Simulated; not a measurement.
# Th4O4Te4, a composed functional: a self-consistent calculation at fixed positions

Program: an electronic-structure code (development build), plane waves with its own PAW datasets. The cell is strained, with displaced atoms. It was generated, and needn't be a real material.

## Input

Lengths are in Å, energies in eV and positions fractional. Keys for the starting density, mixing and convergence are left out.

```yaml
crystal:
  lattice:
    - [7.91226, -0.224879, 0.006668]
    - [-0.11244, 4.266637, -0.026245]
    - [3.962242, -0.160551, 7.604952]
  atoms:
    - { symbol: Th, position: [0.405773, 0.505139, 0.173322] }
    - { symbol: Th, position: [0.923191, 0.467437, 0.200075] }
    - { symbol: Th, position: [0.362998, 0.004688, 0.814974] }
    - { symbol: Th, position: [0.850399, 0.970916, 0.799286] }
    - { symbol: O, position: [0.015129, 0.025085, 0.963485] }
    - { symbol: O, position: [0.463015, 0.998808, 0.019869] }
    - { symbol: O, position: [0.262076, 0.482529, 0.969265] }
    - { symbol: O, position: [0.725204, 0.494231, 0.026458] }
    - { symbol: Te, position: [0.205039, 0.47822, 0.620035] }
    - { symbol: Te, position: [0.703321, 0.520843, 0.603422] }
    - { symbol: Te, position: [0.053569, 0.027415, 0.385109] }
    - { symbol: Te, position: [0.525994, 0.978103, 0.384604] }
kpoints:
  mp_grid: { grid: [3, 4, 3], shift: [0.5, 0.5, 0.0] }
magnetization:
  spin_polarized: false
scf:
  occupations: { method: fermi_dirac, width: 0.1295 }
  lower_state_search: "off"
hamiltonian:
  pseudopotentials: { kind: paw }
  xc: { exchange: { b88: 0.79, pbe: 0.21 }, correlation: lda }
basis:
  ecutwfc: 420
```

## Result

- Free energy: -84067.2850 eV per cell, -7005.6071 eV per atom (its zero depends on the PAW datasets)
- Energy extrapolated to zero smearing: -84067.2693 eV per cell
- Valence electrons: 136
- k-points at the start of the run: 18
- Spin: not polarised

Electrons near each atom are the smooth valence density's integral over a sphere (radii in Å: Th 1.40, O 0.95, Te 1.40). The spheres may overlap, only waves up to 11 Å⁻¹ are summed, and the values aren't ionic charges.

| Atom | Electrons |
|---|---|
| Th 1 | 8.64 |
| Th 2 | 8.50 |
| Th 3 | 8.64 |
| Th 4 | 8.53 |
| O 5 | 5.69 |
| O 6 | 5.77 |
| O 7 | 5.74 |
| O 8 | 5.69 |
| Te 9 | 14.35 |
| Te 10 | 14.43 |
| Te 11 | 14.43 |
| Te 12 | 14.35 |

Long-wave Fourier components of the smooth valence density, as its integral over the cell times exp(-iG·r), in electrons:

| h k l | d, Å | Re | Im |
|---|---|---|---|
| 0 0 1 | 7.601 | -6.97 | 0.57 |
| 1 0 1 | 7.016 | -1.82 | -1.10 |
| 1 0 0 | 7.009 | -2.05 | -4.83 |
| 1 0 2 | 4.268 | 0.65 | 2.74 |
| 1 0 -1 | 4.264 | -2.44 | -3.72 |
| 0 1 0 | 4.261 | -0.09 | -2.19 |
| 2 0 1 | 3.952 | 0.34 | -6.60 |
| 0 0 2 | 3.801 | 8.94 | 0.96 |
| 0 1 -1 | 3.737 | 1.50 | 6.93 |
| 1 -1 1 | 3.733 | -1.45 | 3.48 |
| 1 -1 0 | 3.712 | 4.72 | 2.74 |
| 0 1 1 | 3.698 | -1.62 | -9.58 |
| 1 1 0 | 3.574 | -4.14 | -7.86 |
| 1 1 1 | 3.558 | -3.17 | 2.09 |

This state isn't known to be the ground state.
